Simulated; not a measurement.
# ZnTe, a composed functional: a self-consistent calculation at fixed positions

Program: an electronic-structure code (development build), plane waves with its own PAW datasets. The cell matches entry 9008858 of the Crystallography Open Database, at 1.038 times its volume per atom.

## Input

Lengths are in Å, energies in eV and positions fractional. Keys for the starting density, mixing and convergence are left out.

```yaml
crystal:
  lattice:
    - [0.0, 3.08312434, 3.08312434]
    - [3.08312434, 0.0, 3.08312434]
    - [3.08312434, 3.08312434, 0.0]
  atoms:
    - { symbol: Zn, position: [0.0, 0.0, 0.0] }
    - { symbol: Te, position: [0.25, 0.25, 0.25] }
kpoints:
  mp_grid: { grid: [5, 5, 5], shift: [0.0, 0.0, 0.0] }
magnetization:
  spin_polarized: false
scf:
  occupations: { method: fermi_dirac }
  lower_state_search: "off"
hamiltonian:
  pseudopotentials: { kind: paw }
  xc: { exchange: { rpbe: 0.86, rpw86: 0.14 }, correlation: lda }
basis:
  ecutwfc: 420
```

## Result

- Free energy: -10416.4801 eV per cell, -5208.2401 eV per atom (its zero depends on the PAW datasets)
- Energy extrapolated to zero smearing: -10416.4801 eV per cell
- Valence electrons: 28
- k-points at the start of the run: 10
- Spin: not polarised

Electrons near each atom are the smooth valence density's integral over a sphere (radii in Å: Zn 1.40, Te 1.40). The spheres may overlap, only waves up to 11 Å⁻¹ are summed, and the values aren't ionic charges.

| Atom | Electrons |
|---|---|
| Zn 1 | 11.27 |
| Te 2 | 14.21 |

Long-wave Fourier components of the smooth valence density, as its integral over the cell times exp(-iG·r), in electrons:

| h k l | d, Å | Re | Im |
|---|---|---|---|
| 1 1 1 | 3.560 | 9.17 | 10.8 |
| 0 0 1 | 3.560 | 9.17 | -10.8 |
| 0 1 0 | 3.560 | 9.17 | -10.8 |
| 1 0 0 | 3.560 | 9.17 | -10.8 |
| 0 1 1 | 3.083 | -1.11 | 0.00 |
| 1 0 1 | 3.083 | -1.11 | 0.00 |
| 1 1 0 | 3.083 | -1.11 | 0.00 |
| 1 2 1 | 2.180 | 13.5 | 0.00 |
| 2 1 1 | 2.180 | 13.5 | 0.00 |
| 0 1 -1 | 2.180 | 13.5 | 0.00 |
| 1 0 -1 | 2.180 | 13.5 | 0.00 |
| 1 1 2 | 2.180 | 13.5 | 0.00 |
| 1 -1 0 | 2.180 | 13.5 | 0.00 |
| 0 1 2 | 1.859 | 5.98 | 5.35 |

This state isn't known to be the ground state.
